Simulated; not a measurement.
# SnS2, a composed functional: a self-consistent calculation at fixed positions

Program: an electronic-structure code (development build), plane waves with its own PAW datasets. The cell matches entry 9000613 of the Crystallography Open Database, at 1.006 times its volume per atom.

## Input

Lengths are in Å, energies in eV and positions fractional. Keys for the starting density, mixing and convergence are left out.

```yaml
crystal:
  lattice:
    - [3.64507231, 0.0, 0.0]
    - [-1.82253616, 3.1567248, 0.0]
    - [0.0, 0.0, 5.89143079]
  atoms:
    - { symbol: Sn, position: [0.0, 0.0, 0.0] }
    - { symbol: S, position: [0.66667, 0.33333, 0.75] }
    - { symbol: S, position: [0.33333, 0.66667, 0.25] }
kpoints:
  mp_grid: { grid: [6, 6, 3], shift: [0.0, 0.0, 0.5] }
magnetization:
  spin_polarized: false
scf:
  occupations: { method: fermi_dirac }
  lower_state_search: "off"
hamiltonian:
  pseudopotentials: { kind: paw }
  xc: { exchange: pbe, correlation: lda }
basis:
  ecutwfc: 420
```

## Result

- Free energy: -7919.6111 eV per cell, -2639.8704 eV per atom (its zero depends on the PAW datasets)
- Energy extrapolated to zero smearing: -7919.6110 eV per cell
- Valence electrons: 26
- k-points at the start of the run: 17
- Spin: not polarised

Electrons near each atom are the smooth valence density's integral over a sphere (radii in Å: Sn 1.40, S 1.32). The spheres may overlap, only waves up to 11 Å⁻¹ are summed, and the values aren't ionic charges.

| Atom | Electrons |
|---|---|
| Sn 1 | 12.28 |
| S 2 | 5.37 |
| S 3 | 5.37 |

Long-wave Fourier components of the smooth valence density, as its integral over the cell times exp(-iG·r), in electrons:

| h k l | d, Å | Re | Im |
|---|---|---|---|
| 0 0 1 | 5.891 | 11.7 | 0.00 |
| 1 0 0 | 3.157 | 5.54 | 0.00 |
| 0 1 0 | 3.157 | 5.54 | 0.00 |
| 1 -1 0 | 3.157 | 5.54 | 0.00 |
| 0 0 2 | 2.946 | 2.92 | 0.00 |
| 0 1 1 | 2.783 | 11.6 | 0.00 |
| 0 1 -1 | 2.783 | 3.51 | 0.00 |
| 1 0 1 | 2.783 | 3.51 | 0.00 |
| 1 0 -1 | 2.783 | 11.6 | 0.00 |
| 1 -1 1 | 2.783 | 11.6 | 0.00 |
| 1 -1 -1 | 2.783 | 3.51 | 0.00 |
| 0 1 2 | 2.154 | 7.05 | 0.00 |
| 0 1 -2 | 2.154 | 6.77 | 0.00 |
| 1 0 2 | 2.154 | 6.77 | 0.00 |

This state isn't known to be the ground state.
